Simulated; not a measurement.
# S4CrInCd, r2SCAN: a self-consistent calculation at fixed positions

Program: an electronic-structure code (development build), plane waves with its own PAW datasets. The cell is a known structure type with other elements put in, at an estimated volume. It was generated, and needn't be a real material.

## Input

Lengths are in Å, energies in eV and positions fractional. Keys for the starting density, mixing and convergence are left out.

```yaml
crystal:
  lattice:
    - [3.89135982, 0.0, 0.0]
    - [-1.94567991, 3.3700172, 0.0]
    - [0.0, 0.0, 12.64816201]
  atoms:
    - { symbol: S, position: [0.0, 0.0, 0.342] }
    - { symbol: S, position: [0.3333, 0.6667, 0.102] }
    - { symbol: Cr, position: [0.3333, 0.6667, 0.286] }
    - { symbol: In, position: [0.3333, 0.6667, 0.804] }
    - { symbol: Cd, position: [0.0, 0.0, 0.537] }
    - { symbol: S, position: [0.6667, 0.3333, 0.923] }
    - { symbol: S, position: [0.3333, 0.6667, 0.611] }
kpoints:
  mp_grid: { grid: [5, 5, 2], shift: [0.0, 0.0, 0.5] }
magnetization:
  spin_polarized: true
scf:
  occupations: { method: fermi_dirac }
hamiltonian:
  pseudopotentials: { kind: paw }
  xc: r2scan
basis:
  ecutwfc: 500
```

## Result

- Free energy: -20888.3211 eV per cell, -2984.0459 eV per atom (its zero depends on the PAW datasets)
- Energy extrapolated to zero smearing: -20888.2741 eV per cell
- Valence electrons: 71
- k-points at the start of the run: 15
- Spin: collinear
- Total spin moment of the cell: about 3.0 μB

Electrons near each atom are the smooth valence density's integral over a sphere (radii in Å: S 1.32, Cr 1.40, In 1.40, Cd 1.40). The spheres may overlap, only waves up to 11 Å⁻¹ are summed, and the values aren't ionic charges. The spin moments are the program's own, from other spheres that don't overlap.

| Atom | Electrons | Spin moment, μB |
|---|---|---|
| S 1 | 5.53 | -0.07 |
| S 2 | 5.03 | -0.55 |
| Cr 3 | 13.26 | 3.10 |
| In 4 | 11.36 | 0.02 |
| Cd 5 | 18.93 | 0.01 |
| S 6 | 5.08 | 0.01 |
| S 7 | 5.54 | 0.02 |

Long-wave Fourier components of the smooth valence density, as its integral over the cell times exp(-iG·r), in electrons:

| h k l | d, Å | Re | Im |
|---|---|---|---|
| 0 0 1 | 12.648 | -15.6 | 1.05 |
| 0 0 2 | 6.324 | -0.72 | 3.31 |
| 0 0 3 | 4.216 | -8.47 | 17.0 |
| 1 0 0 | 3.370 | 3.80 | -18.5 |
| 0 1 0 | 3.370 | 3.80 | 18.5 |
| 1 -1 0 | 3.370 | 3.79 | 18.5 |
| 1 0 1 | 3.256 | -19.7 | 2.74 |
| 1 0 -1 | 3.256 | -14.2 | 0.90 |
| 0 1 1 | 3.256 | -14.2 | -0.90 |
| 0 1 -1 | 3.256 | -19.7 | -2.74 |
| 1 -1 1 | 3.256 | -14.2 | -0.90 |
| 1 -1 -1 | 3.256 | -19.8 | -2.74 |
| 0 0 4 | 3.162 | 7.57 | -28.4 |
| 1 0 2 | 2.974 | 18.2 | 5.95 |

This state isn't known to be the ground state.
